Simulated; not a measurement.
# O8P2In2, a composed functional: a self-consistent calculation at fixed positions

Program: an electronic-structure code (development build), plane waves with its own PAW datasets. The cell is strained, with displaced atoms. It was generated, and needn't be a real material.

## Input

Lengths are in Å, energies in eV and positions fractional. Keys for the starting density, mixing and convergence are left out.

```yaml
crystal:
  lattice:
    - [2.514508, 3.879098, 0.010024]
    - [2.607728, -3.942124, -0.022646]
    - [0.016091, -0.02816, -7.028679]
  atoms:
    - { symbol: O, position: [0.698543, 0.712869, 0.734529] }
    - { symbol: O, position: [0.259923, 0.248149, 0.229647] }
    - { symbol: O, position: [0.765422, 0.709988, 0.279883] }
    - { symbol: O, position: [0.191534, 0.253385, 0.759971] }
    - { symbol: P, position: [0.377478, 0.654967, 0.758085] }
    - { symbol: P, position: [0.620596, 0.302327, 0.255167] }
    - { symbol: In, position: [0.031354, 0.031089, 0.005114] }
    - { symbol: In, position: [0.068212, 0.049248, 0.488305] }
    - { symbol: O, position: [0.285172, 0.747043, 0.932762] }
    - { symbol: O, position: [0.714938, 0.221924, 0.435718] }
    - { symbol: O, position: [0.763482, 0.313755, 0.052545] }
    - { symbol: O, position: [0.200647, 0.71241, 0.575361] }
kpoints:
  mp_grid: { grid: [4, 4, 3], shift: [0.5, 0.0, 0.5] }
magnetization:
  spin_polarized: false
scf:
  occupations: { method: fermi_dirac }
  lower_state_search: "off"
hamiltonian:
  pseudopotentials: { kind: paw }
  xc: { exchange: pbe, correlation: pbe }
basis:
  ecutwfc: 420
```

## Result

- Free energy: -17246.2559 eV per cell, -1437.1880 eV per atom (its zero depends on the PAW datasets)
- Energy extrapolated to zero smearing: -17246.2559 eV per cell
- Valence electrons: 84
- k-points at the start of the run: 24
- Spin: not polarised

Electrons near each atom are the smooth valence density's integral over a sphere (radii in Å: O 0.95, P 1.39, In 1.40). The spheres may overlap, only waves up to 11 Å⁻¹ are summed, and the values aren't ionic charges.

| Atom | Electrons |
|---|---|
| O 1 | 6.02 |
| O 2 | 5.96 |
| O 3 | 5.71 |
| O 4 | 5.84 |
| P 5 | 10.07 |
| P 6 | 9.07 |
| In 7 | 11.70 |
| In 8 | 11.69 |
| O 9 | 6.02 |
| O 10 | 5.99 |
| O 11 | 5.83 |
| O 12 | 5.88 |

Long-wave Fourier components of the smooth valence density, as the integral over the cell of the density times exp(-iG·r), in electrons:

| h k l | d, Å | Re | Im |
|---|---|---|---|
| 0 0 1 | 7.028 | -0.18 | -0.16 |
| 0 1 0 | 4.332 | 10.8 | -4.71 |
| 1 0 0 | 4.237 | 14.1 | -5.38 |
| 1 -1 0 | 3.910 | 16.1 | -1.59 |
| 0 1 1 | 3.702 | -12.9 | -2.66 |
| 0 1 -1 | 3.674 | 10.7 | 0.88 |
| 1 0 -1 | 3.630 | -10.5 | -0.24 |
| 1 0 1 | 3.628 | 10.0 | -0.82 |
| 0 0 2 | 3.514 | 6.95 | 1.50 |
| 1 -1 -1 | 3.428 | 8.60 | 2.76 |
| 1 -1 1 | 3.405 | -9.02 | 0.49 |
| 0 1 2 | 2.740 | 14.7 | -1.04 |
| 0 1 -2 | 2.718 | 15.2 | -6.08 |
| 1 0 -2 | 2.706 | 15.5 | -1.33 |

This state isn't known to be the ground state.
